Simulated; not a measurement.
# NbSi2, BLYP: a self-consistent calculation at fixed positions

Program: an electronic-structure code (development build), plane waves with its own PAW datasets. The cell is a known structure type with other elements put in, at an estimated volume. It was generated, and needn't be a real material.

## Input

Lengths are in Å, energies in eV and positions fractional. Keys for the starting density, mixing and convergence are left out.

```yaml
crystal:
  lattice:
    - [3.59014956, 0.0, 0.0]
    - [-1.79507478, 3.10916292, 0.0]
    - [0.0, 0.0, 3.82479961]
  atoms:
    - { symbol: Nb, position: [0.0, 0.0, 0.0] }
    - { symbol: Si, position: [0.3333, 0.6667, 0.5] }
    - { symbol: Si, position: [0.6666, 0.3333, 0.5] }
kpoints:
  mp_grid: { grid: [6, 6, 5], shift: [0.0, 0.0, 0.0] }
magnetization:
  spin_polarized: false
scf:
  occupations: { method: fermi_dirac, width: 0.0177 }
  lower_state_search: "off"
hamiltonian:
  pseudopotentials: { kind: paw }
  xc: blyp
basis:
  ecutwfc: 420
```

## Result

- Free energy: -5841.2609 eV per cell, -1947.0870 eV per atom (its zero depends on the PAW datasets)
- Energy extrapolated to zero smearing: -5841.2581 eV per cell
- Valence electrons: 21
- k-points at the start of the run: 39
- Spin: not polarised

Electrons near each atom are the smooth valence density's integral over a sphere (radii in Å: Nb 1.40, Si 1.40). The spheres may overlap, only waves up to 11 Å⁻¹ are summed, and the values aren't ionic charges.

| Atom | Electrons |
|---|---|
| Nb 1 | 11.42 |
| Si 2 | 4.52 |
| Si 3 | 4.52 |

Long-wave Fourier components of the smooth valence density, as its integral over the cell times exp(-iG·r), in electrons:

| h k l | d, Å | Re | Im |
|---|---|---|---|
| 0 0 1 | 3.825 | 4.69 | 0.00 |
| 0 1 0 | 3.109 | 5.82 | 0.00 |
| 1 0 0 | 3.109 | 5.82 | 0.00 |
| 1 -1 0 | 3.109 | 5.82 | 0.00 |
| 0 1 1 | 2.413 | 5.65 | 0.00 |
| 0 1 -1 | 2.413 | 5.65 | 0.00 |
| 1 0 1 | 2.413 | 5.65 | 0.00 |
| 1 0 -1 | 2.413 | 5.65 | 0.00 |
| 1 -1 1 | 2.413 | 5.65 | 0.00 |
| 1 -1 -1 | 2.413 | 5.65 | 0.00 |
| 0 0 2 | 1.912 | 3.42 | 0.00 |
| 1 1 0 | 1.795 | 2.66 | 0.00 |
| 1 -2 0 | 1.795 | 2.66 | 0.00 |
| 2 -1 0 | 1.795 | 2.66 | 0.00 |

This state isn't known to be the ground state.
